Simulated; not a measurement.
# Ru2Si2La2, PBE: a self-consistent calculation at fixed positions

Program: an electronic-structure code (development build), plane waves with its own PAW datasets. The cell is a known structure type with other elements put in, then strained and with its atoms displaced. It was generated, and needn't be a real material.

## Input

Lengths are in Å, energies in eV and positions fractional. Keys for the starting density, mixing and convergence are left out.

```yaml
crystal:
  lattice:
    - [4.094298, -0.126244, -0.036437]
    - [-0.126244, 4.078711, 0.074393]
    - [-0.057507, 0.117411, 6.590573]
  atoms:
    - { symbol: Ru, position: [0.757072, 0.22949, 0.983517] }
    - { symbol: Ru, position: [0.26434, 0.780832, 0.006081] }
    - { symbol: Si, position: [0.229013, 0.28487, 0.19432] }
    - { symbol: Si, position: [0.726174, 0.761031, 0.827296] }
    - { symbol: La, position: [0.239658, 0.253837, 0.639489] }
    - { symbol: La, position: [0.751337, 0.792997, 0.33254] }
kpoints:
  mp_grid: { grid: [5, 5, 3], shift: [0.0, 0.0, 0.5] }
magnetization:
  spin_polarized: false
scf:
  occupations: { method: fermi_dirac }
  lower_state_search: "off"
hamiltonian:
  pseudopotentials: { kind: paw }
  xc: pbe
basis:
  ecutwfc: 420
```

## Result

- Free energy: -25532.0326 eV per cell, -4255.3388 eV per atom (its zero depends on the PAW datasets)
- Energy extrapolated to zero smearing: -25531.9576 eV per cell
- Valence electrons: 62
- k-points at the start of the run: 38
- Spin: not polarised

Electrons near each atom are the smooth valence density's integral over a sphere (radii in Å: Ru 1.40, Si 1.40, La 1.40). The spheres may overlap, only waves up to 11 Å⁻¹ are summed, and the values aren't ionic charges.

| Atom | Electrons |
|---|---|
| Ru 1 | 15.68 |
| Ru 2 | 15.66 |
| Si 3 | 3.98 |
| Si 4 | 4.26 |
| La 5 | 8.41 |
| La 6 | 8.47 |

Long-wave Fourier components of the smooth valence density, as its integral over the cell times exp(-iG·r), in electrons:

| h k l | d, Å | Re | Im |
|---|---|---|---|
| 0 0 1 | 6.587 | 21.3 | -0.12 |
| 1 0 0 | 4.088 | -0.14 | 0.04 |
| 0 1 0 | 4.071 | 5.09 | -0.31 |
| 0 1 1 | 3.519 | 9.77 | 0.20 |
| 1 0 -1 | 3.498 | -4.64 | 1.04 |
| 1 0 1 | 3.449 | 3.04 | 0.79 |
| 0 1 -1 | 3.410 | -3.83 | 1.73 |
| 0 0 2 | 3.293 | 15.4 | 1.08 |
| 1 -1 0 | 2.977 | -9.17 | 2.76 |
| 1 1 0 | 2.800 | 9.00 | -0.97 |
| 1 -1 -1 | 2.752 | -21.2 | 1.08 |
| 1 -1 1 | 2.676 | -19.7 | -0.59 |
| 0 1 2 | 2.606 | -1.75 | 0.28 |
| 1 1 1 | 2.589 | 19.8 | -1.16 |

This state isn't known to be the ground state.
